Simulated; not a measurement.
# Re2F11Rb4, r2SCAN: a self-consistent calculation at fixed positions

Program: an electronic-structure code (development build), plane waves with its own PAW datasets. The cell is a crystal's, with a point defect. It was generated, and needn't be a real material.

## Input

Lengths are in Å, energies in eV and positions fractional. Keys for the starting density, mixing and convergence are left out.

```yaml
crystal:
  lattice:
    - [3.056131, 5.281862, -0.017753]
    - [-3.045898, 5.275953, -0.008679]
    - [-0.014286, -0.024028, 9.578665]
  atoms:
    - { symbol: Re, position: [0.967719, 0.005151, 0.024774] }
    - { symbol: Re, position: [0.998404, 0.014044, 0.489117] }
    - { symbol: F, position: [0.320916, 0.826111, 0.103586] }
    - { symbol: F, position: [0.297272, 0.868535, 0.612474] }
    - { symbol: F, position: [0.810432, 0.327804, 0.124596] }
    - { symbol: F, position: [0.866147, 0.274419, 0.611332] }
    - { symbol: F, position: [0.868894, 0.804494, 0.618167] }
    - { symbol: F, position: [0.145944, 0.147953, 0.365524] }
    - { symbol: F, position: [0.150074, 0.192685, 0.897575] }
    - { symbol: F, position: [0.17987, 0.606055, 0.395166] }
    - { symbol: F, position: [0.085115, 0.74221, 0.90169] }
    - { symbol: F, position: [0.674023, 0.166622, 0.384419] }
    - { symbol: F, position: [0.711094, 0.12776, 0.905491] }
    - { symbol: Rb, position: [0.310737, 0.311168, 0.121145] }
    - { symbol: Rb, position: [0.326242, 0.35016, 0.655583] }
    - { symbol: Rb, position: [0.695812, 0.632071, 0.34797] }
    - { symbol: Rb, position: [0.668791, 0.680427, 0.817792] }
kpoints:
  mp_grid: { grid: [4, 4, 2], shift: [0.5, 0.5, 0.0] }
magnetization:
  spin_polarized: false
scf:
  occupations: { method: fermi_dirac }
  lower_state_search: "off"
hamiltonian:
  pseudopotentials: { kind: paw }
  xc: r2scan
basis:
  ecutwfc: 500
```

## Result

- Free energy: -43787.3677 eV per cell, -2575.7275 eV per atom (its zero depends on the PAW datasets)
- Energy extrapolated to zero smearing: -43787.0401 eV per cell
- Valence electrons: 143
- k-points at the start of the run: 16
- Spin: not polarised

Electrons near each atom are the smooth valence density's integral over a sphere (radii in Å: Re 1.40, F 0.96, Rb 1.40). The spheres may overlap, only waves up to 11 Å⁻¹ are summed, and the values aren't ionic charges.

| Atom | Electrons |
|---|---|
| Re 1 | 14.33 |
| Re 2 | 14.06 |
| F 3 | 6.73 |
| F 4 | 6.75 |
| F 5 | 6.75 |
| F 6 | 6.82 |
| F 7 | 6.71 |
| F 8 | 6.76 |
| F 9 | 6.69 |
| F 10 | 6.67 |
| F 11 | 6.82 |
| F 12 | 6.73 |
| F 13 | 6.85 |
| Rb 14 | 7.48 |
| Rb 15 | 7.45 |
| Rb 16 | 7.46 |
| Rb 17 | 7.47 |

Long-wave Fourier components of the smooth valence density, as its integral over the cell times exp(-iG·r), in electrons:

| h k l | d, Å | Re | Im |
|---|---|---|---|
| 0 0 1 | 9.579 | -3.71 | 1.28 |
| 1 0 0 | 5.287 | 30.6 | -1.68 |
| 1 1 0 | 5.279 | 27.2 | -3.14 |
| 0 1 0 | 5.279 | 23.9 | -8.53 |
| 0 0 2 | 4.789 | 25.9 | 2.09 |
| 1 0 -1 | 4.639 | 0.47 | -3.15 |
| 1 1 -1 | 4.633 | 5.66 | 5.47 |
| 0 1 1 | 4.623 | -5.38 | 0.07 |
| 0 1 -1 | 4.623 | 9.56 | -5.80 |
| 1 0 1 | 4.619 | -4.97 | 1.21 |
| 1 1 1 | 4.614 | -4.17 | -5.80 |
| 1 0 -2 | 3.559 | 28.7 | -6.03 |
| 1 1 -2 | 3.556 | 32.5 | 12.2 |
| 0 1 2 | 3.547 | 22.5 | -2.22 |

This state isn't known to be the ground state.
